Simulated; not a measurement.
# Ni2S2, PBE: a self-consistent calculation at fixed positions

Program: an electronic-structure code (development build), plane waves with its own PAW datasets. The cell is disordered. It was generated, and needn't be a real material.

## Input

Lengths are in Å, energies in eV and positions fractional. Keys for the starting density, mixing and convergence are left out.

```yaml
crystal:
  lattice:
    - [3.057182, 0.237524, 0.650914]
    - [0.062433, 4.261378, -0.596155]
    - [-0.777592, 0.619688, 4.321107]
  atoms:
    - { symbol: Ni, position: [0.422151, 0.450274, 0.422576] }
    - { symbol: Ni, position: [0.797224, 0.912568, 0.664053] }
    - { symbol: S, position: [0.224475, 0.95901, 0.180441] }
    - { symbol: S, position: [0.966413, 0.405098, 0.916789] }
kpoints:
  mp_grid: { grid: [6, 4, 4], shift: [0.0, 0.0, 0.5] }
magnetization:
  spin_polarized: false
scf:
  occupations: { method: fermi_dirac }
  lower_state_search: "off"
hamiltonian:
  pseudopotentials: { kind: paw }
  xc: pbe
basis:
  ecutwfc: 420
```

## Result

- Free energy: -13482.1445 eV per cell, -3370.5361 eV per atom (its zero depends on the PAW datasets)
- Energy extrapolated to zero smearing: -13482.0766 eV per cell
- Valence electrons: 48
- k-points at the start of the run: 48
- Spin: not polarised

Electrons near each atom are the smooth valence density's integral over a sphere (radii in Å: Ni 1.38, S 1.32). The spheres may overlap, only waves up to 11 Å⁻¹ are summed, and the values aren't ionic charges.

| Atom | Electrons |
|---|---|
| Ni 1 | 17.32 |
| Ni 2 | 17.34 |
| S 3 | 5.23 |
| S 4 | 5.22 |

Long-wave Fourier components of the smooth valence density, as its integral over the cell times exp(-iG·r), in electrons:

| h k l | d, Å | Re | Im |
|---|---|---|---|
| 0 0 1 | 4.430 | -16.6 | 4.45 |
| 0 1 0 | 4.295 | -0.99 | 2.14 |
| 1 0 0 | 3.126 | -5.11 | 4.63 |
| 0 1 -1 | 3.087 | 11.4 | -13.7 |
| 0 1 1 | 3.081 | -2.05 | 11.7 |
| 1 0 1 | 2.606 | -5.35 | 7.63 |
| 1 1 0 | 2.604 | 5.08 | 18.1 |
| 1 0 -1 | 2.505 | 23.8 | -10.1 |
| 1 -1 0 | 2.458 | 19.4 | 9.19 |
| 1 1 1 | 2.279 | -12.5 | -21.6 |
| 0 0 2 | 2.215 | 0.88 | -0.51 |
| 1 1 -1 | 2.212 | 0.14 | -7.13 |
| 1 -1 1 | 2.181 | -21.8 | -4.07 |
| 0 2 0 | 2.148 | 15.4 | 17.9 |

This state isn't known to be the ground state.
